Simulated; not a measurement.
# CaSi3Ag, r2SCAN with spin-orbit coupling: a self-consistent calculation at fixed positions

Program: an electronic-structure code (development build), plane waves with its own PAW datasets. The cell is a known structure type with other elements put in, then strained and with its atoms displaced. It was generated, and needn't be a real material.

## Input

Lengths are in Å, energies in eV and positions fractional. Keys for the starting density, mixing and convergence are left out.

```yaml
crystal:
  lattice:
    - [-0.008632, 4.351751, -0.014089]
    - [4.323553, -0.008632, -0.028084]
    - [2.193162, 2.18947, -5.514583]
  atoms:
    - { symbol: Ca, position: [0.638847, 0.611177, 0.762255] }
    - { symbol: Si, position: [0.736134, 0.242779, 0.50184] }
    - { symbol: Si, position: [0.21002, 0.740825, 0.529433] }
    - { symbol: Ag, position: [0.98495, 0.026576, 0.005679] }
    - { symbol: Si, position: [0.368355, 0.386177, 0.20835] }
kpoints:
  mp_grid: { grid: [5, 5, 4], shift: [0.0, 0.0, 0.5] }
magnetization:
  noncollinear: true
  spin_orbit: true
scf:
  occupations: { method: gaussian, width: 0.0345 }
hamiltonian:
  pseudopotentials: { kind: paw_fr }
  xc: r2scan
basis:
  ecutwfc: 500
```

## Result

- Free energy: -11328.9682 eV per cell, -2265.7936 eV per atom (its zero depends on the PAW datasets)
- Energy extrapolated to zero smearing: -11328.9673 eV per cell
- Valence electrons: 41
- k-points at the start of the run: 50
- Spin: spinor wavefunctions, with every site's spin moment under 0.01 μB

Electrons near each atom are the smooth valence density's integral over a sphere (radii in Å: Ca 1.40, Si 1.40, Ag 1.40). The spheres may overlap, only waves up to 11 Å⁻¹ are summed, and the values aren't ionic charges.

| Atom | Electrons |
|---|---|
| Ca 1 | 9.03 |
| Si 2 | 3.11 |
| Si 3 | 3.14 |
| Ag 4 | 17.88 |
| Si 5 | 3.12 |

Long-wave Fourier components of the smooth valence density, as its integral over the cell times exp(-iG·r), in electrons:

| h k l | d, Å | Re | Im |
|---|---|---|---|
| 0 0 1 | 5.493 | 12.5 | 5.45 |
| 1 0 1 | 4.055 | 7.55 | -2.30 |
| 0 1 1 | 4.041 | 7.83 | -6.93 |
| 1 0 0 | 4.037 | 9.42 | 5.41 |
| 0 1 0 | 4.005 | 7.89 | 0.74 |
| 1 -1 0 | 3.073 | 17.1 | 2.19 |
| 1 1 1 | 3.061 | 17.4 | -1.85 |
| 0 1 2 | 2.812 | 15.7 | -6.07 |
| 1 0 2 | 2.811 | 14.8 | -3.41 |
| 1 0 -1 | 2.793 | 15.7 | 4.40 |
| 0 1 -1 | 2.776 | 15.3 | 1.94 |
| 0 0 2 | 2.747 | 7.52 | -0.91 |
| 1 1 2 | 2.690 | 14.0 | 2.79 |
| 1 -1 -1 | 2.687 | 12.0 | -0.62 |

This state isn't known to be the ground state.
